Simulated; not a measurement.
# Cr2B, r2SCAN: a self-consistent calculation at fixed positions

Program: an electronic-structure code (development build), plane waves with its own PAW datasets. The cell is a known structure type with other elements put in, at an estimated volume. It was generated, and needn't be a real material.

## Input

Lengths are in Å, energies in eV and positions fractional. Keys for the starting density, mixing and convergence are left out.

```yaml
crystal:
  lattice:
    - [0.0, 2.568048, 2.568048]
    - [2.568048, 0.0, 2.568048]
    - [2.568048, 2.568048, 0.0]
  atoms:
    - { symbol: Cr, position: [0.25, 0.25, 0.25] }
    - { symbol: Cr, position: [0.75, 0.75, 0.75] }
    - { symbol: B, position: [0.0, 0.0, 0.0] }
kpoints:
  mp_grid: { grid: [6, 6, 6], shift: [0.0, 0.0, 0.0] }
magnetization:
  spin_polarized: false
scf:
  occupations: { method: fermi_dirac }
  lower_state_search: "off"
hamiltonian:
  pseudopotentials: { kind: paw }
  xc: r2scan
basis:
  ecutwfc: 500
```

## Result

- Free energy: -6920.9589 eV per cell, -2306.9863 eV per atom (its zero depends on the PAW datasets)
- Energy extrapolated to zero smearing: -6920.9051 eV per cell
- Valence electrons: 31
- k-points at the start of the run: 16
- Spin: not polarised

Electrons near each atom are the smooth valence density's integral over a sphere (radii in Å: Cr 1.40, B 1.15). The spheres may overlap, only waves up to 11 Å⁻¹ are summed, and the values aren't ionic charges.

| Atom | Electrons |
|---|---|
| Cr 1 | 13.78 |
| Cr 2 | 13.78 |
| B 3 | 3.12 |

Long-wave Fourier components of the smooth valence density, as its integral over the cell times exp(-iG·r), in electrons:

| h k l | d, Å | Re | Im |
|---|---|---|---|
| 0 0 1 | 2.965 | 1.41 | 0.00 |
| 0 1 0 | 2.965 | 1.41 | 0.00 |
| 1 0 0 | 2.965 | 1.41 | 0.00 |
| 1 1 1 | 2.965 | 1.41 | 0.00 |
| 0 1 1 | 2.568 | -15.6 | 0.00 |
| 1 0 1 | 2.568 | -15.6 | 0.00 |
| 1 1 0 | 2.568 | -15.6 | 0.00 |
| 0 1 -1 | 1.816 | 12.0 | 0.00 |
| 1 0 -1 | 1.816 | 12.0 | 0.00 |
| 1 1 2 | 1.816 | 12.0 | 0.00 |
| 1 2 1 | 1.816 | 12.0 | 0.00 |
| 1 -1 0 | 1.816 | 12.0 | 0.00 |
| 2 1 1 | 1.816 | 12.0 | 0.00 |
| 0 0 2 | 1.483 | -8.64 | 0.00 |

This state isn't known to be the ground state.
